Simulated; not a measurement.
# Br2N2Hf2, a composed functional: a self-consistent calculation at fixed positions

Program: an electronic-structure code (development build), plane waves with its own PAW datasets. The cell matches entry 1532008 of the Crystallography Open Database, at 0.981 times its volume per atom.

## Input

Lengths are in Å, energies in eV and positions fractional. Keys for the starting density, mixing and convergence are left out.

```yaml
crystal:
  lattice:
    - [4.089776, 0.0, 0.0]
    - [0.0, 3.537783, 0.0]
    - [0.0, 0.0, 8.587884]
  atoms:
    - { symbol: Br, position: [0.25, 0.25, 0.3393] }
    - { symbol: Br, position: [0.75, 0.75, 0.6607] }
    - { symbol: "N", position: [0.25, 0.25, 0.959] }
    - { symbol: "N", position: [0.75, 0.75, 0.041] }
    - { symbol: Hf, position: [0.25, 0.75, 0.1] }
    - { symbol: Hf, position: [0.75, 0.25, 0.9] }
kpoints:
  mp_grid: { grid: [3, 3, 1], shift: [0, 0, 0] }
magnetization:
  spin_polarized: false
scf:
  occupations: { method: fermi_dirac }
hamiltonian:
  pseudopotentials: { kind: paw }
  xc:
    exchange: hjs_pbesol
    correlation: pbesol
    exx: { coeff: 0.288, omega: 0.165 }
basis:
  ecutwfc: 420
```

## Result

The hybrid ran on the mesh above. Its free energy and density were then corrected to a 5×5×2 mesh, by adding the change that a PBEsol run showed between the two meshes.

- Free energy: -37549.6076 eV per cell, -6258.2679 eV per atom (its zero depends on the PAW datasets)
- Valence electrons: 76
- k-points at the start of the run: 4
- Spin: not polarised

Electrons near each atom are the smooth valence density's integral over a sphere (radii in Å: Br 1.40, N 1.02, Hf 1.40). The spheres may overlap, only waves up to 11 Å⁻¹ are summed, and the values aren't ionic charges.

| Atom | Electrons |
|---|---|
| Br 1 | 6.16 |
| Br 2 | 6.16 |
| N 3 | 5.12 |
| N 4 | 5.12 |
| Hf 5 | 24.26 |
| Hf 6 | 24.26 |

Long-wave Fourier components of the smooth valence density, as its integral over the cell times exp(-iG·r), in electrons:

| h k l | d, Å | Re | Im |
|---|---|---|---|
| 0 0 1 | 8.588 | 42.1 | 0.00 |
| 0 0 2 | 4.294 | 16.4 | 0.00 |
| 1 0 1 | 3.692 | -27.3 | 0.00 |
| 1 0 -1 | 3.692 | 27.3 | 0.00 |
| 0 1 1 | 3.271 | 17.6 | 0.00 |
| 0 1 -1 | 3.271 | -17.6 | 0.00 |
| 1 0 2 | 2.962 | -24.3 | 0.00 |
| 1 0 -2 | 2.962 | 24.3 | 0.00 |
| 0 0 3 | 2.863 | -0.15 | 0.00 |
| 0 1 2 | 2.730 | 38.3 | 0.00 |
| 0 1 -2 | 2.730 | -38.3 | 0.00 |
| 1 1 0 | 2.676 | 21.1 | 0.00 |
| 1 -1 0 | 2.676 | -21.1 | 0.00 |
| 1 1 1 | 2.554 | 21.1 | 0.00 |

This state isn't known to be the ground state.
